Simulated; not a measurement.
# Ge8As8Y4LiPt7, PBE: a self-consistent calculation at fixed positions

Program: an electronic-structure code (development build), plane waves with its own PAW datasets. The cell is a stack of two films. It was generated, and needn't be a real material.

## Input

Lengths are in Å, energies in eV and positions fractional. Keys for the starting density, mixing and convergence are left out.

```yaml
crystal:
  lattice:
    - [4.778297, 0.037732, 0.01131]
    - [2.356471, -4.141776, -0.113846]
    - [0.073244, 0.893583, 30.623782]
  atoms:
    - { symbol: Ge, position: [0.79817, 0.91139, 0.02804] }
    - { symbol: Ge, position: [0.498056, 0.53397, 0.220871] }
    - { symbol: Ge, position: [0.169355, 0.248424, 0.415825] }
    - { symbol: Ge, position: [0.853389, 0.868653, 0.607355] }
    - { symbol: Ge, position: [0.178192, 0.20751, 0.172899] }
    - { symbol: Ge, position: [0.837697, 0.904504, 0.354896] }
    - { symbol: Ge, position: [0.504353, 0.580559, 0.559391] }
    - { symbol: Ge, position: [0.1218, 0.207765, 0.747954] }
    - { symbol: As, position: [0.205547, 0.19819, 0.056422] }
    - { symbol: As, position: [0.801218, 0.914829, 0.248954] }
    - { symbol: As, position: [0.497415, 0.568112, 0.443387] }
    - { symbol: As, position: [0.181556, 0.219708, 0.636598] }
    - { symbol: As, position: [0.811027, 0.90276, 0.141631] }
    - { symbol: As, position: [0.436389, 0.611842, 0.329506] }
    - { symbol: As, position: [0.14464, 0.216052, 0.528048] }
    - { symbol: As, position: [0.798721, 0.905433, 0.719393] }
    - { symbol: "Y", position: [0.42785, 0.618142, 0.096368] }
    - { symbol: "Y", position: [0.159382, 0.228862, 0.290726] }
    - { symbol: "Y", position: [0.812434, 0.885421, 0.484658] }
    - { symbol: "Y", position: [0.529619, 0.517795, 0.676802] }
    - { symbol: Li, position: [0.345959, 0.28514, 0.834001] }
    - { symbol: Pt, position: [0.088734, 0.929266, 0.939003] }
    - { symbol: Pt, position: [0.585257, 0.931086, 0.930156] }
    - { symbol: Pt, position: [0.590595, 0.438501, 0.934942] }
    - { symbol: Pt, position: [0.880555, 0.295875, 0.838311] }
    - { symbol: Pt, position: [0.888806, 0.768818, 0.833284] }
    - { symbol: Pt, position: [0.412103, 0.75067, 0.836697] }
    - { symbol: Pt, position: [0.110436, 0.439067, 0.940305] }
kpoints:
  mp_grid: { grid: [4, 4, 1], shift: [0.0, 0.5, 0.5] }
magnetization:
  spin_polarized: false
scf:
  occupations: { method: methfessel_paxton, width: 0.0101 }
  lower_state_search: "off"
hamiltonian:
  pseudopotentials: { kind: paw }
  xc: pbe
basis:
  ecutwfc: 420
```

## Result

- Free energy: -176462.6091 eV per cell, -6302.2360 eV per atom (its zero depends on the PAW datasets)
- Energy extrapolated to zero smearing: -176462.6088 eV per cell
- Valence electrons: 405
- k-points at the start of the run: 8
- Spin: not polarised

Electrons near each atom are the smooth valence density's integral over a sphere (radii in Å: Ge 1.40, As 1.40, Y 1.40, Li 1.40, Pt 1.40). The spheres may overlap, only waves up to 11 Å⁻¹ are summed, and the values aren't ionic charges.

| Atom | Electrons |
|---|---|
| Ge 1 | 12.52 |
| Ge 2 | 12.58 |
| Ge 3 | 12.52 |
| Ge 4 | 12.55 |
| Ge 5 | 12.55 |
| Ge 6 | 12.60 |
| Ge 7 | 12.54 |
| Ge 8 | 12.51 |
| As 9 | 14.02 |
| As 10 | 13.94 |
| As 11 | 13.92 |
| As 12 | 13.91 |
| As 13 | 13.91 |
| As 14 | 14.01 |
| As 15 | 13.88 |
| As 16 | 13.93 |
| Y 17 | 8.81 |
| Y 18 | 8.81 |
| Y 19 | 8.79 |
| Y 20 | 8.79 |
| Li 21 | 3.98 |
| Pt 22 | 17.85 |
| Pt 23 | 17.80 |
| Pt 24 | 17.86 |
| Pt 25 | 17.65 |
| Pt 26 | 17.58 |
| Pt 27 | 17.57 |
| Pt 28 | 17.86 |

Long-wave Fourier components of the smooth valence density, as its integral over the cell times exp(-iG·r), in electrons:

| h k l | d, Å | Re | Im |
|---|---|---|---|
| 0 0 1 | 30.585 | 38.8 | 28.3 |
| 0 0 2 | 15.293 | 10.7 | 42.6 |
| 0 0 3 | 10.195 | -11.7 | 44.2 |
| 0 0 4 | 7.646 | -21.4 | 18.0 |
| 0 0 5 | 6.117 | -7.66 | 8.10 |
| 0 0 6 | 5.098 | -8.14 | 14.6 |
| 0 0 7 | 4.369 | -19.9 | 22.5 |
| 1 0 0 | 4.170 | 16.1 | 4.99 |
| 0 1 0 | 4.155 | 20.9 | 9.50 |
| 1 0 1 | 4.150 | 1.04 | 28.4 |
| 0 1 -1 | 4.149 | 14.0 | 5.84 |
| 1 1 0 | 4.114 | -11.3 | -5.27 |
| 1 0 -1 | 4.114 | 16.8 | -10.8 |
| 1 1 -1 | 4.091 | -25.2 | 16.9 |

This state isn't known to be the ground state.
